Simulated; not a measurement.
# F2S2Er2LuPd, PBE: a self-consistent calculation at fixed positions

Program: an electronic-structure code (development build), plane waves with its own PAW datasets. The cell is a stack of two films. It was generated, and needn't be a real material.

## Input

Lengths are in Å, energies in eV and positions fractional. Keys for the starting density, mixing and convergence are left out.

```yaml
crystal:
  lattice:
    - [3.609477, -0.015935, 0.049864]
    - [-0.015935, 3.594538, -0.056843]
    - [0.15553, -0.177299, 11.168809]
  atoms:
    - { symbol: F, position: [0.373672, 0.968447, 0.323504] }
    - { symbol: F, position: [0.850574, 0.411195, 0.342244] }
    - { symbol: S, position: [0.839031, 0.897074, 0.12172] }
    - { symbol: S, position: [0.384665, 0.384791, 0.544138] }
    - { symbol: Er, position: [0.916868, 0.824731, 0.516853] }
    - { symbol: Er, position: [0.294641, 0.470797, 0.191067] }
    - { symbol: Lu, position: [0.240334, 0.01925, 0.928338] }
    - { symbol: Pd, position: [0.836199, 0.567471, 0.750664] }
kpoints:
  mp_grid: { grid: [5, 5, 2], shift: [0.0, 0.5, 0.0] }
magnetization:
  spin_polarized: false
scf:
  occupations: { method: fermi_dirac }
  lower_state_search: "off"
hamiltonian:
  pseudopotentials: { kind: paw }
  xc: pbe
basis:
  ecutwfc: 420
```

## Result

- Free energy: -49306.8911 eV per cell, -6163.3614 eV per atom (its zero depends on the PAW datasets)
- Energy extrapolated to zero smearing: -49306.3216 eV per cell
- Valence electrons: 113
- k-points at the start of the run: 26
- Spin: not polarised

Electrons near each atom are the smooth valence density's integral over a sphere (radii in Å: F 0.96, S 1.32, Er 1.40, Lu 1.40, Pd 1.40). The spheres may overlap, only waves up to 11 Å⁻¹ are summed, and the values aren't ionic charges.

| Atom | Electrons |
|---|---|
| F 1 | 6.70 |
| F 2 | 6.70 |
| S 3 | 5.60 |
| S 4 | 5.57 |
| Er 5 | 20.21 |
| Er 6 | 20.18 |
| Lu 7 | 22.77 |
| Pd 8 | 17.08 |

Long-wave Fourier components of the smooth valence density, as its integral over the cell times exp(-iG·r), in electrons:

| h k l | d, Å | Re | Im |
|---|---|---|---|
| 0 0 1 | 11.161 | 0.14 | -3.91 |
| 0 0 2 | 5.581 | -0.02 | 4.47 |
| 0 0 3 | 3.720 | -19.3 | 17.7 |
| 1 0 0 | 3.608 | 16.2 | -13.7 |
| 0 1 0 | 3.593 | -1.03 | 12.5 |
| 1 0 1 | 3.461 | -25.8 | -14.9 |
| 0 1 -1 | 3.452 | 16.3 | -20.2 |
| 1 0 -1 | 3.406 | 4.70 | -37.7 |
| 0 1 1 | 3.389 | -0.07 | -4.24 |
| 1 0 2 | 3.069 | 15.2 | -3.68 |
| 0 1 -2 | 3.065 | 30.5 | -12.9 |
| 1 0 -2 | 2.993 | 3.64 | -4.48 |
| 0 1 2 | 2.979 | 39.9 | 27.9 |
| 0 0 4 | 2.790 | 14.7 | 12.4 |

This state isn't known to be the ground state.
